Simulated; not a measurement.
# K2F6IrNa, r2SCAN: a self-consistent calculation at fixed positions

Program: an electronic-structure code (development build), plane waves with its own PAW datasets. The cell is a known structure type with other elements put in, at an estimated volume. It was generated, and needn't be a real material.

## Input

Lengths are in Å, energies in eV and positions fractional. Keys for the starting density, mixing and convergence are left out.

```yaml
crystal:
  lattice:
    - [0.0, 4.20162425, 4.20162425]
    - [4.20162425, 0.0, 4.20162425]
    - [4.20162425, 4.20162425, 0.0]
  atoms:
    - { symbol: K, position: [0.25, 0.25, 0.25] }
    - { symbol: K, position: [0.75, 0.75, 0.75] }
    - { symbol: F, position: [0.762, 0.238, 0.238] }
    - { symbol: F, position: [0.238, 0.762, 0.238] }
    - { symbol: F, position: [0.238, 0.762, 0.762] }
    - { symbol: F, position: [0.762, 0.238, 0.762] }
    - { symbol: F, position: [0.238, 0.238, 0.762] }
    - { symbol: F, position: [0.762, 0.762, 0.238] }
    - { symbol: Ir, position: [0.0, 0.0, 0.0] }
    - { symbol: Na, position: [0.5, 0.5, 0.5] }
kpoints:
  mp_grid: { grid: [4, 4, 4], shift: [0.0, 0.0, 0.0] }
magnetization:
  spin_polarized: false
scf:
  occupations: { method: fermi_dirac }
  lower_state_search: "off"
hamiltonian:
  pseudopotentials: { kind: paw }
  xc: r2scan
basis:
  ecutwfc: 500
```

## Result

- Free energy: -21388.7686 eV per cell, -2138.8769 eV per atom (its zero depends on the PAW datasets)
- Energy extrapolated to zero smearing: -21388.7686 eV per cell
- Valence electrons: 86
- k-points at the start of the run: 8
- Spin: not polarised

Electrons near each atom are the smooth valence density's integral over a sphere (radii in Å: K 1.40, F 0.96, Ir 1.40, Na 1.40). The spheres may overlap, only waves up to 11 Å⁻¹ are summed, and the values aren't ionic charges.

| Atom | Electrons |
|---|---|
| K 1 | 7.79 |
| K 2 | 7.79 |
| F 3 | 6.75 |
| F 4 | 6.75 |
| F 5 | 6.75 |
| F 6 | 6.75 |
| F 7 | 6.75 |
| F 8 | 6.75 |
| Ir 9 | 16.29 |
| Na 10 | 8.56 |

Long-wave Fourier components of the smooth valence density, as its integral over the cell times exp(-iG·r), in electrons:

| h k l | d, Å | Re | Im |
|---|---|---|---|
| 0 0 1 | 4.852 | 8.58 | 0.00 |
| 0 1 0 | 4.852 | 8.58 | 0.00 |
| 1 0 0 | 4.852 | 8.58 | 0.00 |
| 1 1 1 | 4.852 | 8.58 | 0.00 |
| 0 1 1 | 4.202 | 19.9 | 0.00 |
| 1 0 1 | 4.202 | 19.9 | 0.00 |
| 1 1 0 | 4.202 | 19.9 | 0.00 |
| 0 1 -1 | 2.971 | 15.6 | 0.00 |
| 1 0 -1 | 2.971 | 15.6 | 0.00 |
| 1 1 2 | 2.971 | 15.6 | 0.00 |
| 1 2 1 | 2.971 | 15.6 | 0.00 |
| 1 -1 0 | 2.971 | 15.6 | 0.00 |
| 2 1 1 | 2.971 | 15.6 | 0.00 |
| 0 1 2 | 2.534 | 1.32 | 0.00 |

This state isn't known to be the ground state.
